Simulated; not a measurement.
# BrHf, PBE: a self-consistent calculation at fixed positions

Program: an electronic-structure code (development build), plane waves with its own PAW datasets. The cell is a known structure type with other elements put in, then strained and with its atoms displaced. It was generated, and needn't be a real material.

## Input

Lengths are in Å, energies in eV and positions fractional. Keys for the starting density, mixing and convergence are left out.

```yaml
crystal:
  lattice:
    - [3.825431, 0.037612, -0.016825]
    - [0.037612, 3.805856, -0.055526]
    - [-0.016825, -0.055526, 3.796858]
  atoms:
    - { symbol: Br, position: [0.456998, 0.546648, 0.500462] }
    - { symbol: Hf, position: [0.012099, 0.046682, 0.969827] }
kpoints:
  mp_grid: { grid: [5, 5, 5], shift: [0.5, 0.5, 0.5] }
magnetization:
  spin_polarized: false
scf:
  occupations: { method: fermi_dirac }
  lower_state_search: "off"
hamiltonian:
  pseudopotentials: { kind: paw }
  xc: pbe
basis:
  ecutwfc: 420
```

## Result

- Free energy: -18503.5224 eV per cell, -9251.7612 eV per atom (its zero depends on the PAW datasets)
- Energy extrapolated to zero smearing: -18503.4754 eV per cell
- Valence electrons: 33
- k-points at the start of the run: 63
- Spin: not polarised

Electrons near each atom are the smooth valence density's integral over a sphere (radii in Å: Br 1.40, Hf 1.40). The spheres may overlap, only waves up to 11 Å⁻¹ are summed, and the values aren't ionic charges.

| Atom | Electrons |
|---|---|
| Br 1 | 5.99 |
| Hf 2 | 23.59 |

Long-wave Fourier components of the smooth valence density, as its integral over the cell times exp(-iG·r), in electrons:

| h k l | d, Å | Re | Im |
|---|---|---|---|
| 1 0 0 | 3.825 | 15.9 | -2.57 |
| 0 1 0 | 3.804 | 15.1 | -4.55 |
| 0 0 1 | 3.796 | 15.4 | 3.72 |
| 0 1 -1 | 2.727 | 16.5 | -8.15 |
| 1 1 0 | 2.724 | 17.3 | -5.88 |
| 1 0 -1 | 2.705 | 17.6 | -3.61 |
| 1 0 1 | 2.683 | 18.0 | 2.39 |
| 1 -1 0 | 2.671 | 17.4 | 4.59 |
| 0 1 1 | 2.649 | 17.8 | -2.26 |
| 1 1 -1 | 2.242 | 10.3 | -7.23 |
| 1 -1 1 | 2.200 | 11.3 | 4.68 |
| 1 1 1 | 2.185 | 12.0 | -2.35 |
| 1 -1 -1 | 2.170 | 12.3 | -0.22 |
| 2 0 0 | 1.912 | 12.0 | -1.48 |

This state isn't known to be the ground state.
